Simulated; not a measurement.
# Cu4Sb2, a composed functional: a self-consistent calculation at fixed positions

Program: an electronic-structure code (development build), plane waves with its own PAW datasets. The cell is strained, with displaced atoms. It was generated, and needn't be a real material.

## Input

Lengths are in Å, energies in eV and positions fractional. Keys for the starting density, mixing and convergence are left out.

```yaml
crystal:
  lattice:
    - [4.02416, 0.075372, -0.003321]
    - [0.075372, 3.986333, -0.026494]
    - [-0.005067, -0.040425, 6.193723]
  atoms:
    - { symbol: Cu, position: [0.003068, 0.003822, 0.010291] }
    - { symbol: Cu, position: [0.495928, 0.489203, 0.000941] }
    - { symbol: Cu, position: [0.995873, 0.486195, 0.266324] }
    - { symbol: Cu, position: [0.499956, 0.985718, 0.719825] }
    - { symbol: Sb, position: [0.999644, 0.500476, 0.708792] }
    - { symbol: Sb, position: [0.492724, 0.991057, 0.292144] }
kpoints:
  mp_grid: { grid: [5, 5, 3], shift: [0.5, 0.5, 0.5] }
magnetization:
  spin_polarized: false
scf:
  occupations: { method: fermi_dirac }
  lower_state_search: "off"
hamiltonian:
  pseudopotentials: { kind: paw }
  xc: { exchange: r2scan, correlation: pbesol }
basis:
  ecutwfc: 500
```

## Result

- Free energy: -39560.1810 eV per cell, -6593.3635 eV per atom (its zero depends on the PAW datasets)
- Energy extrapolated to zero smearing: -39560.1499 eV per cell
- Valence electrons: 106
- k-points at the start of the run: 38
- Spin: not polarised

Electrons near each atom are the smooth valence density's integral over a sphere (radii in Å: Cu 1.40, Sb 1.40). The spheres may overlap, only waves up to 11 Å⁻¹ are summed, and the values aren't ionic charges.

| Atom | Electrons |
|---|---|
| Cu 1 | 18.67 |
| Cu 2 | 18.67 |
| Cu 3 | 18.57 |
| Cu 4 | 18.52 |
| Sb 5 | 13.14 |
| Sb 6 | 13.21 |

Long-wave Fourier components of the smooth valence density, as its integral over the cell times exp(-iG·r), in electrons:

| h k l | d, Å | Re | Im |
|---|---|---|---|
| 0 0 1 | 6.193 | 23.5 | -1.45 |
| 1 0 0 | 4.022 | 0.01 | -0.78 |
| 0 1 0 | 3.984 | 0.01 | -0.81 |
| 1 0 -1 | 3.375 | 1.42 | 11.8 |
| 1 0 1 | 3.371 | 1.28 | -13.1 |
| 0 1 -1 | 3.371 | 0.84 | -12.2 |
| 0 1 1 | 3.331 | -3.57 | 8.88 |
| 0 0 2 | 3.097 | -14.5 | -4.48 |
| 1 1 0 | 2.885 | -17.1 | -3.07 |
| 1 -1 0 | 2.779 | -16.5 | 1.64 |
| 1 1 -1 | 2.626 | 36.4 | 2.15 |
| 1 1 1 | 2.605 | 34.0 | 0.40 |
| 1 -1 1 | 2.543 | 34.4 | -1.58 |
| 1 -1 -1 | 2.527 | 34.7 | -0.06 |

This state isn't known to be the ground state.
